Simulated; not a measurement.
# La3Sn6GaCo2, PBE: a self-consistent calculation at fixed positions

Program: an electronic-structure code (development build), plane waves with its own PAW datasets. The cell is a crystal's, with a point defect. It was generated, and needn't be a real material.

## Input

Lengths are in Å, energies in eV and positions fractional. Keys for the starting density, mixing and convergence are left out.

```yaml
crystal:
  lattice:
    - [4.548634, -0.025437, -0.007836]
    - [2.350793, -13.766346, -0.038349]
    - [0.007853, -0.011477, -4.561697]
  atoms:
    - { symbol: La, position: [0.180222, 0.630666, 0.019328] }
    - { symbol: La, position: [0.81112, 0.363648, 0.981993] }
    - { symbol: Sn, position: [0.093414, 0.818808, 0.526585] }
    - { symbol: Sn, position: [0.894867, 0.180132, 0.524438] }
    - { symbol: La, position: [0.521777, 0.996623, 0.520264] }
    - { symbol: Sn, position: [0.020103, 0.998281, 0.993469] }
    - { symbol: Sn, position: [0.283648, 0.432948, 0.49624] }
    - { symbol: Sn, position: [0.725209, 0.564232, 0.489453] }
    - { symbol: Sn, position: [0.405435, 0.17929, 0.002421] }
    - { symbol: Ga, position: [0.619683, 0.825241, 0.990358] }
    - { symbol: Co, position: [0.351478, 0.249784, 0.505029] }
    - { symbol: Co, position: [0.623689, 0.746002, 0.498107] }
kpoints:
  mp_grid: { grid: [4, 2, 4], shift: [0.5, 0.0, 0.5] }
magnetization:
  spin_polarized: false
scf:
  occupations: { method: fermi_dirac }
  lower_state_search: "off"
hamiltonian:
  pseudopotentials: { kind: paw }
  xc: pbe
basis:
  ecutwfc: 420
```

## Result

- Free energy: -68937.1913 eV per cell, -5744.7659 eV per atom (its zero depends on the PAW datasets)
- Energy extrapolated to zero smearing: -68937.0651 eV per cell
- Valence electrons: 164
- k-points at the start of the run: 16
- Spin: not polarised

Electrons near each atom are the smooth valence density's integral over a sphere (radii in Å: La 1.40, Sn 1.40, Ga 1.40, Co 1.39). The spheres may overlap, only waves up to 11 Å⁻¹ are summed, and the values aren't ionic charges.

| Atom | Electrons |
|---|---|
| La 1 | 8.17 |
| La 2 | 8.21 |
| Sn 3 | 12.39 |
| Sn 4 | 12.41 |
| La 5 | 8.31 |
| Sn 6 | 12.26 |
| Sn 7 | 12.39 |
| Sn 8 | 12.41 |
| Sn 9 | 12.41 |
| Ga 10 | 11.95 |
| Co 11 | 16.96 |
| Co 12 | 16.77 |

Long-wave Fourier components of the smooth valence density, as its integral over the cell times exp(-iG·r), in electrons:

| h k l | d, Å | Re | Im |
|---|---|---|---|
| 0 1 0 | 13.753 | 7.89 | -0.98 |
| 0 2 0 | 6.876 | -26.6 | 0.02 |
| 0 3 0 | 4.584 | -19.4 | 1.92 |
| 0 0 1 | 4.562 | -33.4 | 4.50 |
| 1 1 0 | 4.495 | -18.3 | 0.36 |
| 1 0 0 | 4.479 | -13.5 | 0.38 |
| 0 1 1 | 4.336 | 16.7 | 3.83 |
| 0 1 -1 | 4.323 | 14.5 | -3.81 |
| 1 2 0 | 4.093 | 22.0 | 0.37 |
| 1 -1 0 | 4.057 | 26.5 | 0.40 |
| 0 2 1 | 3.810 | 15.8 | -0.85 |
| 0 2 -1 | 3.793 | 20.5 | 3.28 |
| 1 3 0 | 3.525 | 16.0 | -0.52 |
| 1 -2 0 | 3.486 | 15.1 | -0.22 |

This state isn't known to be the ground state.
